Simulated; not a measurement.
# Ce2In6, r2SCAN +U: a self-consistent calculation at fixed positions

Program: an electronic-structure code (development build), plane waves with its own PAW datasets. The cell is strained, with displaced atoms. It was generated, and needn't be a real material.

## Input

Lengths are in Å, energies in eV and positions fractional. Keys for the starting density, mixing and convergence are left out.

```yaml
crystal:
  lattice:
    - [4.657115, -0.153917, -4.760447]
    - [-0.031418, 4.769268, 0.122498]
    - [4.621606, 0.09108, 4.724938]
  atoms:
    - { symbol: Ce, position: [0.985618, 0.008862, 0.025061], spin: 1.0 }
    - { symbol: Ce, position: [0.487976, 0.008555, 0.496735], spin: -1.0 }
    - { symbol: In, position: [0.24315, 0.520188, 0.765112] }
    - { symbol: In, position: [0.74434, 0.49863, 0.243334] }
    - { symbol: In, position: [0.997308, 0.022556, 0.500494] }
    - { symbol: In, position: [0.501154, 0.98198, 0.020895] }
    - { symbol: In, position: [0.255454, 0.512545, 0.256001] }
    - { symbol: In, position: [0.76761, 0.492286, 0.743234] }
kpoints:
  mp_grid: { grid: [3, 4, 3], shift: [0.0, 0.5, 0.0] }
magnetization:
  spin_polarized: true
scf:
  occupations: { method: cold, width: 0.0152 }
hamiltonian:
  pseudopotentials: { kind: paw }
  xc: r2scan
  hubbard:
    projectors: all-electron-ortho-atomic
    sites: [{ species: Ce, l: f, u_eff: 5.54 }]
basis:
  ecutwfc: 500
```

## Result

- Free energy: -46853.6913 eV per cell, -5856.7114 eV per atom (its zero depends on the PAW datasets)
- Energy extrapolated to zero smearing: -46853.6913 eV per cell
- Valence electrons: 102
- k-points at the start of the run: 18
- Spin: collinear
- Total spin moment of the cell: about 0.1 μB

Electrons near each atom are the smooth valence density's integral over a sphere (radii in Å: Ce 1.40, In 1.40). The spheres may overlap, only waves up to 11 Å⁻¹ are summed, and the values aren't ionic charges. The spin moments are the program's own, from other spheres that don't overlap.

| Atom | Electrons | Spin moment, μB |
|---|---|---|
| Ce 1 | 9.36 | 1.03 |
| Ce 2 | 9.34 | -1.02 |
| In 3 | 11.43 | 0.01 |
| In 4 | 11.48 | 0.01 |
| In 5 | 11.47 | 0.01 |
| In 6 | 11.48 | 0.01 |
| In 7 | 11.49 | 0.00 |
| In 8 | 11.44 | 0.01 |

Long-wave Fourier components of the smooth valence density, as its integral over the cell times exp(-iG·r), in electrons:

| h k l | d, Å | Re | Im |
|---|---|---|---|
| 1 0 0 | 6.653 | 0.94 | 0.36 |
| 0 0 1 | 6.606 | 0.43 | -3.23 |
| 0 1 0 | 4.764 | -4.63 | 0.35 |
| 1 0 -1 | 4.738 | -4.79 | -1.92 |
| 1 0 1 | 4.639 | -4.65 | 3.14 |
| 1 -1 0 | 3.960 | -3.26 | 2.67 |
| 0 1 1 | 3.914 | -0.63 | 0.15 |
| 0 1 -1 | 3.816 | -0.64 | 4.58 |
| 1 1 0 | 3.793 | 1.60 | -2.06 |
| 1 -1 -1 | 3.449 | -6.07 | 3.91 |
| 1 -1 1 | 3.346 | -5.63 | -0.57 |
| 2 0 0 | 3.326 | -5.79 | 3.00 |
| 0 0 2 | 3.303 | -6.28 | -2.78 |
| 1 1 1 | 3.302 | -5.89 | 0.21 |

This state isn't known to be the ground state. An open f shell has many self-consistent states, and a run often ends in a higher one.
